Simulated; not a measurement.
# Zr2Ti2As2, PBE0: a self-consistent calculation at fixed positions

Program: an electronic-structure code (development build), plane waves with its own PAW datasets. The cell is strained, with displaced atoms. It was generated, and needn't be a real material.

## Input

Lengths are in Å, energies in eV and positions fractional. Keys for the starting density, mixing and convergence are left out.

```yaml
crystal:
  lattice:
    - [0.002661, 3.84709, 0.006191]
    - [3.833673, 0.002661, -0.010931]
    - [1.939498, 1.912794, -7.477232]
  atoms:
    - { symbol: Zr, position: [0.354015, 0.310572, 0.341976], spin: 0.0 }
    - { symbol: Zr, position: [0.680453, 0.630377, 0.634764], spin: 0.0 }
    - { symbol: Ti, position: [0.562683, 0.920211, 0.015402], spin: 1.0 }
    - { symbol: Ti, position: [0.053597, 0.509256, 0.979475], spin: 1.0 }
    - { symbol: As, position: [0.174141, 0.119853, 0.701446], spin: 0.0 }
    - { symbol: As, position: [0.781897, 0.817663, 0.27656], spin: 0.0 }
kpoints:
  mp_grid: { grid: [5, 5, 3], shift: [0, 0, 0] }
magnetization:
  spin_polarized: true
scf:
  occupations: { method: fermi_dirac }
hamiltonian:
  pseudopotentials: { kind: paw }
  xc: pbe0
basis:
  ecutwfc: 420
```

## Result

- Free energy: -23088.9732 eV per cell, -3848.1622 eV per atom (its zero depends on the PAW datasets)
- Energy extrapolated to zero smearing: -23088.9646 eV per cell
- Valence electrons: 78
- k-points at the start of the run: 38
- Spin: collinear
- Total spin moment of the cell: about 1.8 μB

Electrons near each atom are the smooth valence density's integral over a sphere (radii in Å: Zr 1.40, Ti 1.40, As 1.40). The spheres may overlap, only waves up to 11 Å⁻¹ are summed, and the values aren't ionic charges. The spin moments are the program's own, from other spheres that don't overlap.

| Atom | Electrons | Spin moment, μB |
|---|---|---|
| Zr 1 | 10.20 | -0.02 |
| Zr 2 | 10.04 | -0.05 |
| Ti 3 | 11.07 | 0.64 |
| Ti 4 | 10.93 | 0.75 |
| As 5 | 14.41 | -0.01 |
| As 6 | 14.61 | -0.01 |

Long-wave Fourier components of the smooth valence density, as its integral over the cell times exp(-iG·r), in electrons:

| h k l | d, Å | Re | Im |
|---|---|---|---|
| 0 0 1 | 7.475 | 2.51 | -1.05 |
| 0 0 2 | 3.737 | -7.37 | -2.84 |
| 1 0 0 | 3.729 | -0.14 | 2.36 |
| 1 0 1 | 3.723 | 14.1 | 6.47 |
| 0 1 1 | 3.719 | 8.73 | 5.39 |
| 0 1 0 | 3.708 | 4.09 | 5.71 |
| 1 0 -1 | 3.050 | -9.05 | -4.73 |
| 0 1 2 | 3.047 | -6.52 | -1.46 |
| 1 0 2 | 3.040 | -1.51 | -0.03 |
| 0 1 -1 | 3.030 | -8.14 | 4.51 |
| 1 1 1 | 2.717 | 13.2 | 10.1 |
| 1 -1 0 | 2.714 | 17.5 | 2.97 |
| 1 -1 -1 | 2.556 | -24.5 | 10.3 |
| 1 1 2 | 2.555 | -17.1 | 1.01 |

This state isn't known to be the ground state.
